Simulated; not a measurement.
# Ti2Gd2Si2, a composed functional: a self-consistent calculation at fixed positions

Program: an electronic-structure code (development build), plane waves with its own PAW datasets. The cell is strained, with displaced atoms. It was generated, and needn't be a real material.

## Input

Lengths are in Å, energies in eV and positions fractional. Keys for the starting density, mixing and convergence are left out.

```yaml
crystal:
  lattice:
    - [4.075499, 0.014365, 0.005879]
    - [0.014365, 4.125097, 0.016632]
    - [0.011101, 0.031407, 7.830697]
  atoms:
    - { symbol: Ti, position: [0.738515, 0.266164, 0.972738] }
    - { symbol: Ti, position: [0.242142, 0.764565, 0.984993] }
    - { symbol: Gd, position: [0.251945, 0.259061, 0.64367] }
    - { symbol: Gd, position: [0.77201, 0.753074, 0.360461] }
    - { symbol: Si, position: [0.293695, 0.243333, 0.230277] }
    - { symbol: Si, position: [0.740511, 0.769409, 0.741885] }
kpoints:
  mp_grid: { grid: [5, 5, 3], shift: [0.0, 0.5, 0.0] }
magnetization:
  spin_polarized: false
scf:
  occupations: { method: fermi_dirac }
  lower_state_search: "off"
hamiltonian:
  pseudopotentials: { kind: paw }
  xc: { exchange: { b88: 0.2, pbe: 0.8 }, correlation: lda }
basis:
  ecutwfc: 420
```

## Result

- Free energy: -25161.9372 eV per cell, -4193.6562 eV per atom (its zero depends on the PAW datasets)
- Energy extrapolated to zero smearing: -25161.5351 eV per cell
- Valence electrons: 68
- k-points at the start of the run: 38
- Spin: not polarised

Electrons near each atom are the smooth valence density's integral over a sphere (radii in Å: Ti 1.40, Gd 1.40, Si 1.40). The spheres may overlap, only waves up to 11 Å⁻¹ are summed, and the values aren't ionic charges.

| Atom | Electrons |
|---|---|
| Ti 1 | 10.83 |
| Ti 2 | 10.81 |
| Gd 3 | 15.92 |
| Gd 4 | 15.88 |
| Si 5 | 3.36 |
| Si 6 | 3.49 |

Long-wave Fourier components of the smooth valence density, as its integral over the cell times exp(-iG·r), in electrons:

| h k l | d, Å | Re | Im |
|---|---|---|---|
| 0 0 1 | 7.830 | 1.55 | 3.22 |
| 0 1 0 | 4.125 | -0.20 | -0.02 |
| 1 0 0 | 4.075 | 0.67 | -0.07 |
| 0 0 2 | 3.915 | 7.43 | 4.02 |
| 0 1 1 | 3.662 | 16.2 | -1.15 |
| 0 1 -1 | 3.638 | -15.8 | 0.17 |
| 1 0 1 | 3.619 | 13.5 | -1.68 |
| 1 0 -1 | 3.611 | -15.9 | 0.49 |
| 1 1 0 | 2.909 | -8.37 | 2.14 |
| 1 -1 0 | 2.889 | 8.47 | -3.12 |
| 0 1 2 | 2.851 | -18.8 | 1.37 |
| 0 1 -2 | 2.828 | 18.5 | 0.18 |
| 1 0 2 | 2.827 | -20.6 | 1.65 |
| 1 0 -2 | 2.820 | 20.4 | -1.28 |

A later search on this cell and these settings reached a state 1.2 meV per atom lower, so the state above isn't the ground state.
